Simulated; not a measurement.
# DyPb3, PBE: a self-consistent calculation at fixed positions

Program: an electronic-structure code (development build), plane waves with its own PAW datasets. The cell matches entry 1524912 of the Crystallography Open Database, at 1.025 times its volume per atom.

## Input

Lengths are in Å, energies in eV and positions fractional. Keys for the starting density, mixing and convergence are left out.

```yaml
crystal:
  lattice:
    - [4.845043, 0.0, 0.0]
    - [0.0, 4.845043, 0.0]
    - [0.0, 0.0, 4.845043]
  atoms:
    - { symbol: Dy, position: [0.0, 0.0, 0.0] }
    - { symbol: Pb, position: [0.0, 0.5, 0.5] }
    - { symbol: Pb, position: [0.5, 0.0, 0.5] }
    - { symbol: Pb, position: [0.5, 0.5, 0.0] }
kpoints:
  mp_grid: { grid: [4, 4, 4], shift: [0.0, 0.0, 0.0] }
magnetization:
  spin_polarized: false
scf:
  occupations: { method: fermi_dirac }
  lower_state_search: "off"
hamiltonian:
  pseudopotentials: { kind: paw }
  xc: pbe
basis:
  ecutwfc: 420
```

## Result

- Free energy: -46322.5749 eV per cell, -11580.6437 eV per atom (its zero depends on the PAW datasets)
- Energy extrapolated to zero smearing: -46322.1884 eV per cell
- Valence electrons: 62
- k-points at the start of the run: 10
- Spin: not polarised

Electrons near each atom are the smooth valence density's integral over a sphere (radii in Å: Dy 1.40, Pb 1.40). The spheres may overlap, only waves up to 11 Å⁻¹ are summed, and the values aren't ionic charges.

| Atom | Electrons |
|---|---|
| Dy 1 | 17.87 |
| Pb 2 | 12.04 |
| Pb 3 | 12.04 |
| Pb 4 | 12.04 |

Long-wave Fourier components of the smooth valence density, as its integral over the cell times exp(-iG·r), in electrons:

| h k l | d, Å | Re | Im |
|---|---|---|---|
| 0 0 1 | 4.845 | 5.56 | 0.00 |
| 0 1 0 | 4.845 | 5.56 | 0.00 |
| 1 0 0 | 4.845 | 5.56 | 0.00 |
| 0 1 1 | 3.426 | 5.26 | 0.00 |
| 0 1 -1 | 3.426 | 5.26 | 0.00 |
| 1 0 1 | 3.426 | 5.26 | 0.00 |
| 1 0 -1 | 3.426 | 5.26 | 0.00 |
| 1 1 0 | 3.426 | 5.26 | 0.00 |
| 1 -1 0 | 3.426 | 5.26 | 0.00 |
| 1 1 1 | 2.797 | 32.8 | 0.00 |
| 1 1 -1 | 2.797 | 32.8 | 0.00 |
| 1 -1 1 | 2.797 | 32.8 | 0.00 |
| 1 -1 -1 | 2.797 | 32.8 | 0.00 |
| 0 0 2 | 2.422 | 27.9 | 0.00 |

This state isn't known to be the ground state.
